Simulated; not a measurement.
# F8K2Au2, LDA: a self-consistent calculation at fixed positions

Program: an electronic-structure code (development build), plane waves with its own PAW datasets. The cell matches entry 1510138 of the Crystallography Open Database, at 0.965 times its volume per atom.

## Input

Lengths are in Å, energies in eV and positions fractional. Keys for the starting density, mixing and convergence are left out.

```yaml
crystal:
  lattice:
    - [-2.95908122, 2.95908122, 5.62176032]
    - [2.95908122, -2.95908122, 5.62176032]
    - [2.95908122, 2.95908122, -5.62176032]
  atoms:
    - { symbol: F, position: [0.785, 0.285, 0.834] }
    - { symbol: F, position: [0.285, 0.451, 0.5] }
    - { symbol: F, position: [0.451, 0.951, 0.166] }
    - { symbol: F, position: [0.951, 0.785, 0.5] }
    - { symbol: F, position: [0.715, 0.549, 0.5] }
    - { symbol: F, position: [0.215, 0.715, 0.166] }
    - { symbol: F, position: [0.049, 0.215, 0.5] }
    - { symbol: F, position: [0.549, 0.049, 0.834] }
    - { symbol: K, position: [0.25, 0.25, 0.0] }
    - { symbol: K, position: [0.75, 0.75, 0.0] }
    - { symbol: Au, position: [0.5, 0.0, 0.5] }
    - { symbol: Au, position: [0.0, 0.5, 0.5] }
kpoints:
  mp_grid: { grid: [4, 4, 4], shift: [0.5, 0.5, 0.5] }
magnetization:
  spin_polarized: false
scf:
  occupations: { method: gaussian, width: 0.256 }
  lower_state_search: "off"
hamiltonian:
  pseudopotentials: { kind: paw }
  xc: lda
basis:
  ecutwfc: 420
```

## Result

- Free energy: -35071.2203 eV per cell, -2922.6017 eV per atom (its zero depends on the PAW datasets)
- Energy extrapolated to zero smearing: -35071.2203 eV per cell
- Valence electrons: 112
- k-points at the start of the run: 11
- Spin: not polarised

Electrons near each atom are the smooth valence density's integral over a sphere (radii in Å: F 0.96, K 1.40, Au 1.40). The spheres may overlap, only waves up to 11 Å⁻¹ are summed, and the values aren't ionic charges.

| Atom | Electrons |
|---|---|
| F 1 | 6.67 |
| F 2 | 6.67 |
| F 3 | 6.67 |
| F 4 | 6.67 |
| F 5 | 6.67 |
| F 6 | 6.67 |
| F 7 | 6.67 |
| F 8 | 6.67 |
| K 9 | 7.86 |
| K 10 | 7.86 |
| Au 11 | 18.28 |
| Au 12 | 18.28 |

Long-wave Fourier components of the smooth valence density, as its integral over the cell times exp(-iG·r), in electrons:

| h k l | d, Å | Re | Im |
|---|---|---|---|
| 1 1 -1 | 5.622 | 22.2 | 0.00 |
| 0 0 1 | 4.185 | -28.1 | 0.00 |
| 1 -1 0 | 4.185 | -28.1 | 0.00 |
| 0 2 -1 | 3.357 | -37.2 | 0.00 |
| 1 1 0 | 3.357 | -37.2 | 0.00 |
| 1 1 -2 | 3.357 | -37.2 | 0.00 |
| 2 0 -1 | 3.357 | -37.2 | 0.00 |
| 1 -1 1 | 2.959 | 10.9 | 0.00 |
| 1 -1 -1 | 2.959 | 10.9 | 0.00 |
| 2 2 -2 | 2.811 | -9.95 | 0.00 |
| 0 2 0 | 2.619 | 9.47 | 0.00 |
| 0 2 -2 | 2.619 | 9.47 | 0.00 |
| 2 0 0 | 2.619 | 9.47 | 0.00 |
| 2 0 -2 | 2.619 | 9.47 | 0.00 |

This state isn't known to be the ground state.
